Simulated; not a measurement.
# O4Na4Cu4, PBE: a self-consistent calculation at fixed positions

Program: an electronic-structure code (development build), plane waves with its own PAW datasets. The cell is strained, with displaced atoms. It was generated, and needn't be a real material.

## Input

Lengths are in Å, energies in eV and positions fractional. Keys for the starting density, mixing and convergence are left out.

```yaml
crystal:
  lattice:
    - [-0.025308, -0.066719, 4.585253]
    - [4.429829, -4.402602, 2.331953]
    - [4.316595, 4.264059, -2.380022]
  atoms:
    - { symbol: O, position: [0.726117, 0.151728, 0.19944] }
    - { symbol: O, position: [0.0644, 0.176663, 0.804268] }
    - { symbol: O, position: [0.807882, 0.791432, 0.852143] }
    - { symbol: O, position: [0.424491, 0.808032, 0.189623] }
    - { symbol: Na, position: [0.280919, 0.188702, 0.189488] }
    - { symbol: Na, position: [0.568615, 0.210729, 0.823808] }
    - { symbol: Na, position: [0.239412, 0.822989, 0.825365] }
    - { symbol: Na, position: [0.966535, 0.818238, 0.178999] }
    - { symbol: Cu, position: [0.908147, 0.219186, 0.507239] }
    - { symbol: Cu, position: [0.863324, 0.495895, 0.817637] }
    - { symbol: Cu, position: [0.628032, 0.788755, 0.519486] }
    - { symbol: Cu, position: [0.550881, 0.528189, 0.162763] }
kpoints:
  mp_grid: { grid: [5, 3, 3], shift: [0.0, 0.0, 0.5] }
magnetization:
  spin_polarized: false
scf:
  occupations: { method: fermi_dirac }
  lower_state_search: "off"
hamiltonian:
  pseudopotentials: { kind: paw }
  xc: pbe
basis:
  ecutwfc: 420
```

## Result

- Free energy: -34714.9273 eV per cell, -2892.9106 eV per atom (its zero depends on the PAW datasets)
- Energy extrapolated to zero smearing: -34714.9268 eV per cell
- Valence electrons: 136
- k-points at the start of the run: 23
- Spin: not polarised

Electrons near each atom are the smooth valence density's integral over a sphere (radii in Å: O 0.95, Na 1.40, Cu 1.40). The spheres may overlap, only waves up to 11 Å⁻¹ are summed, and the values aren't ionic charges.

| Atom | Electrons |
|---|---|
| O 1 | 5.59 |
| O 2 | 5.66 |
| O 3 | 5.63 |
| O 4 | 5.70 |
| Na 5 | 8.70 |
| Na 6 | 8.47 |
| Na 7 | 8.66 |
| Na 8 | 8.93 |
| Cu 9 | 18.97 |
| Cu 10 | 18.78 |
| Cu 11 | 18.53 |
| Cu 12 | 18.82 |

Long-wave Fourier components of the smooth valence density, as the integral over the cell of the density times exp(-iG·r), in electrons:

| h k l | d, Å | Re | Im |
|---|---|---|---|
| 0 1 0 | 6.230 | -5.85 | 2.79 |
| 0 0 1 | 6.032 | 4.58 | 2.77 |
| 0 1 1 | 4.371 | -11.6 | 1.00 |
| 0 1 -1 | 4.297 | -16.9 | 6.55 |
| 1 1 -1 | 4.095 | -2.19 | 31.8 |
| 1 0 -1 | 4.079 | 3.96 | -36.1 |
| 1 1 0 | 4.040 | 4.17 | -33.4 |
| 1 0 0 | 3.995 | -1.64 | 33.4 |
| 0 2 0 | 3.115 | -29.2 | -3.15 |
| 0 0 2 | 3.016 | -16.2 | -4.54 |
| 1 2 -1 | 3.005 | -3.37 | 16.3 |
| 1 2 0 | 2.996 | -2.60 | 2.12 |
| 1 -1 -1 | 2.987 | -5.83 | -11.8 |
| 1 0 -2 | 2.981 | 5.20 | -6.36 |

This state isn't known to be the ground state.
